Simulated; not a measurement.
# Be8B2, PBE: a self-consistent calculation at fixed positions

Program: an electronic-structure code (development build), plane waves with its own PAW datasets. The cell is a slab in vacuum. It was generated, and needn't be a real material.

## Input

Lengths are in Å, energies in eV and positions fractional. Keys for the starting density, mixing and convergence are left out.

```yaml
crystal:
  lattice:
    - [3.349489, 0.0, 0.0]
    - [0.119214, 7.02181, 0.0]
    - [0.0, 0.0, 14.213741]
  atoms:
    - { symbol: Be, position: [0.0372, 0.991194, 0.05672] }
    - { symbol: Be, position: [0.549277, 0.99547, 0.182282] }
    - { symbol: Be, position: [0.507117, 0.453671, 0.055759] }
    - { symbol: Be, position: [0.983305, 0.492485, 0.165904] }
    - { symbol: B, position: [0.503235, 0.136278, 0.054361] }
    - { symbol: B, position: [0.004095, 0.813504, 0.185081] }
    - { symbol: Be, position: [0.019065, 0.312976, 0.057407] }
    - { symbol: Be, position: [0.509815, 0.306759, 0.175346] }
    - { symbol: Be, position: [0.505731, 0.674249, 0.176826] }
    - { symbol: Be, position: [0.974186, 0.718892, 0.041482] }
kpoints:
  mp_grid: { grid: [5, 3, 1], shift: [0.5, 0.5, 0.0] }
magnetization:
  spin_polarized: false
scf:
  occupations: { method: gaussian, width: 0.2304 }
  lower_state_search: "off"
hamiltonian:
  pseudopotentials: { kind: paw }
  xc: pbe
basis:
  ecutwfc: 420
```

## Result

- Free energy: -1046.1035 eV per cell, -104.6103 eV per atom (its zero depends on the PAW datasets)
- Energy extrapolated to zero smearing: -1046.0500 eV per cell
- Valence electrons: 22
- k-points at the start of the run: 8
- Spin: not polarised

Electrons near each atom are the smooth valence density's integral over a sphere (radii in Å: Be 1.31, B 1.15). The spheres may overlap, only waves up to 11 Å⁻¹ are summed, and the values aren't ionic charges.

| Atom | Electrons |
|---|---|
| Be 1 | 2.22 |
| Be 2 | 1.95 |
| Be 3 | 2.23 |
| Be 4 | 2.27 |
| B 5 | 2.77 |
| B 6 | 2.74 |
| Be 7 | 2.37 |
| Be 8 | 2.05 |
| Be 9 | 2.27 |
| Be 10 | 1.68 |

Long-wave Fourier components of the smooth valence density, as its integral over the cell times exp(-iG·r), in electrons:

| h k l | d, Å | Re | Im |
|---|---|---|---|
| 0 0 1 | 14.214 | 14.5 | -12.8 |
| 0 0 2 | 7.107 | 1.51 | -12.8 |
| 0 1 0 | 7.022 | 0.59 | 0.02 |
| 0 1 1 | 6.295 | 1.74 | -1.37 |
| 0 1 -1 | 6.295 | -0.73 | -1.07 |
| 0 1 2 | 4.995 | 0.45 | -3.07 |
| 0 1 -2 | 4.995 | 0.46 | -2.79 |
| 0 0 3 | 4.738 | -3.29 | -4.70 |
| 0 1 3 | 3.928 | -1.74 | -2.50 |
| 0 1 -3 | 3.928 | 2.87 | -2.10 |
| 0 0 4 | 3.553 | -0.51 | -0.14 |
| 0 2 0 | 3.511 | -0.66 | 0.46 |
| 0 2 1 | 3.409 | 0.73 | 0.31 |
| 0 2 -1 | 3.409 | -1.14 | -0.91 |

This state isn't known to be the ground state.
